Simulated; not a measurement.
# S4YSb, PBE: a self-consistent calculation at fixed positions

Program: an electronic-structure code (development build), plane waves with its own PAW datasets. The cell is a crystal's, with a point defect. It was generated, and needn't be a real material.

## Input

Lengths are in Å, energies in eV and positions fractional. Keys for the starting density, mixing and convergence are left out.

```yaml
crystal:
  lattice:
    - [0.018208, 5.783584, 0.00627]
    - [5.921674, 0.018208, 0.02343]
    - [2.951069, 2.895845, -4.657308]
  atoms:
    - { symbol: S, position: [0.354914, 0.438018, 0.751826] }
    - { symbol: S, position: [0.58308, 0.104241, 0.275125] }
    - { symbol: S, position: [0.886018, 0.84045, 0.722878] }
    - { symbol: S, position: [0.184219, 0.648515, 0.266869] }
    - { symbol: "Y", position: [0.004291, 0.021703, 0.980634] }
    - { symbol: Sb, position: [0.234257, 0.734619, 0.519805] }
kpoints:
  mp_grid: { grid: [4, 4, 4], shift: [0.0, 0.0, 0.0] }
magnetization:
  spin_polarized: false
scf:
  occupations: { method: fermi_dirac }
  lower_state_search: "off"
hamiltonian:
  pseudopotentials: { kind: paw }
  xc: pbe
total_charge: -1
basis:
  ecutwfc: 420
```

## Result

- Free energy: -13934.2749 eV per cell, -2322.3792 eV per atom (its zero depends on the PAW datasets)
- Energy extrapolated to zero smearing: -13934.2220 eV per cell
- Valence electrons: 51
- k-points at the start of the run: 36
- Spin: not polarised

Electrons near each atom are the smooth valence density's integral over a sphere (radii in Å: S 1.32, Y 1.40, Sb 1.40). The spheres may overlap, only waves up to 11 Å⁻¹ are summed, and the values aren't ionic charges.

| Atom | Electrons |
|---|---|
| S 1 | 5.80 |
| S 2 | 5.55 |
| S 3 | 5.69 |
| S 4 | 5.83 |
| Y 5 | 9.15 |
| Sb 6 | 14.43 |

Long-wave Fourier components of the smooth valence density, as its integral over the cell times exp(-iG·r), in electrons:

| h k l | d, Å | Re | Im |
|---|---|---|---|
| 0 1 0 | 5.020 | 5.92 | 13.7 |
| 0 1 1 | 4.984 | 5.68 | -15.3 |
| 1 0 0 | 4.922 | 7.59 | -14.4 |
| 1 0 1 | 4.913 | 6.75 | 14.8 |
| 0 0 1 | 4.672 | -5.65 | 2.34 |
| 1 1 1 | 4.150 | -4.25 | -2.66 |
| 1 -1 0 | 4.125 | -4.36 | 1.98 |
| 1 1 0 | 3.114 | 15.0 | 11.7 |
| 1 -1 1 | 3.098 | 14.3 | 11.1 |
| 1 1 2 | 3.092 | 13.3 | -10.3 |
| 1 -1 -1 | 3.086 | 15.0 | -9.49 |
| 0 2 1 | 2.961 | 4.88 | 0.97 |
| 2 0 1 | 2.892 | 4.68 | 1.30 |
| 0 1 -1 | 2.766 | 6.73 | -8.17 |

This state isn't known to be the ground state.
